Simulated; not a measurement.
# HoErCs2Se6Zn2, a composed functional: a self-consistent calculation at fixed positions

Program: an electronic-structure code (development build), plane waves with its own PAW datasets. The cell is a crystal's, with a point defect. It was generated, and needn't be a real material.

## Input

Lengths are in Å, energies in eV and positions fractional. Keys for the starting density, mixing and convergence are left out.

```yaml
crystal:
  lattice:
    - [4.108569, -0.013725, 0.017266]
    - [2.080651, -7.819129, 0.012045]
    - [-0.045538, 0.004685, -10.853042]
  atoms:
    - { symbol: Ho, position: [0.992136, 0.00906, 0.002529] }
    - { symbol: Er, position: [0.961356, 0.003314, 0.51153] }
    - { symbol: Cs, position: [0.700296, 0.520349, 0.747082] }
    - { symbol: Cs, position: [0.251198, 0.490874, 0.250586] }
    - { symbol: Se, position: [0.389813, 0.233551, 0.944677] }
    - { symbol: Se, position: [0.603782, 0.759463, 0.440997] }
    - { symbol: Se, position: [0.640028, 0.755682, 0.039458] }
    - { symbol: Se, position: [0.386225, 0.239927, 0.55327] }
    - { symbol: Se, position: [0.050844, 0.886053, 0.738112] }
    - { symbol: Se, position: [0.98434, 0.117801, 0.252253] }
    - { symbol: Zn, position: [0.464298, 0.080566, 0.751011] }
    - { symbol: Zn, position: [0.577769, 0.912978, 0.253346] }
kpoints:
  mp_grid: { grid: [5, 3, 2], shift: [0.0, 0.0, 0.5] }
magnetization:
  spin_polarized: false
scf:
  occupations: { method: cold, width: 0.19 }
  lower_state_search: "off"
hamiltonian:
  pseudopotentials: { kind: paw }
  xc: { exchange: r2scan, correlation: pbesol }
basis:
  ecutwfc: 500
```

## Result

- Free energy: -74423.4763 eV per cell, -6201.9564 eV per atom (its zero depends on the PAW datasets)
- Energy extrapolated to zero smearing: -74423.4314 eV per cell
- Valence electrons: 181
- k-points at the start of the run: 15
- Spin: not polarised

Electrons near each atom are the smooth valence density's integral over a sphere (radii in Å: Ho 1.40, Er 1.40, Cs 1.40, Se 1.40, Zn 1.40). The spheres may overlap, only waves up to 11 Å⁻¹ are summed, and the values aren't ionic charges.

| Atom | Electrons |
|---|---|
| Ho 1 | 18.80 |
| Er 2 | 19.95 |
| Cs 3 | 6.71 |
| Cs 4 | 6.69 |
| Se 5 | 15.19 |
| Se 6 | 15.15 |
| Se 7 | 15.07 |
| Se 8 | 15.17 |
| Se 9 | 15.21 |
| Se 10 | 15.14 |
| Zn 11 | 11.29 |
| Zn 12 | 11.22 |

Long-wave Fourier components of the smooth valence density, as its integral over the cell times exp(-iG·r), in electrons:

| h k l | d, Å | Re | Im |
|---|---|---|---|
| 0 0 1 | 10.853 | -2.18 | 2.10 |
| 0 1 0 | 7.812 | 70.5 | -0.78 |
| 0 1 -1 | 6.343 | -10.6 | -2.66 |
| 0 1 1 | 6.338 | 7.17 | 1.27 |
| 0 0 2 | 5.426 | 19.9 | -1.50 |
| 0 1 -2 | 4.458 | 11.2 | 2.30 |
| 0 1 2 | 4.455 | 9.03 | -3.76 |
| 1 1 0 | 3.980 | -0.46 | 3.66 |
| 1 0 0 | 3.967 | -0.07 | 5.29 |
| 0 2 0 | 3.906 | 3.13 | -4.60 |
| 1 1 -1 | 3.747 | 14.7 | -5.84 |
| 1 0 -1 | 3.735 | -13.4 | 2.08 |
| 1 1 1 | 3.727 | -21.8 | 0.57 |
| 1 0 1 | 3.716 | 13.3 | -3.21 |

This state isn't known to be the ground state.
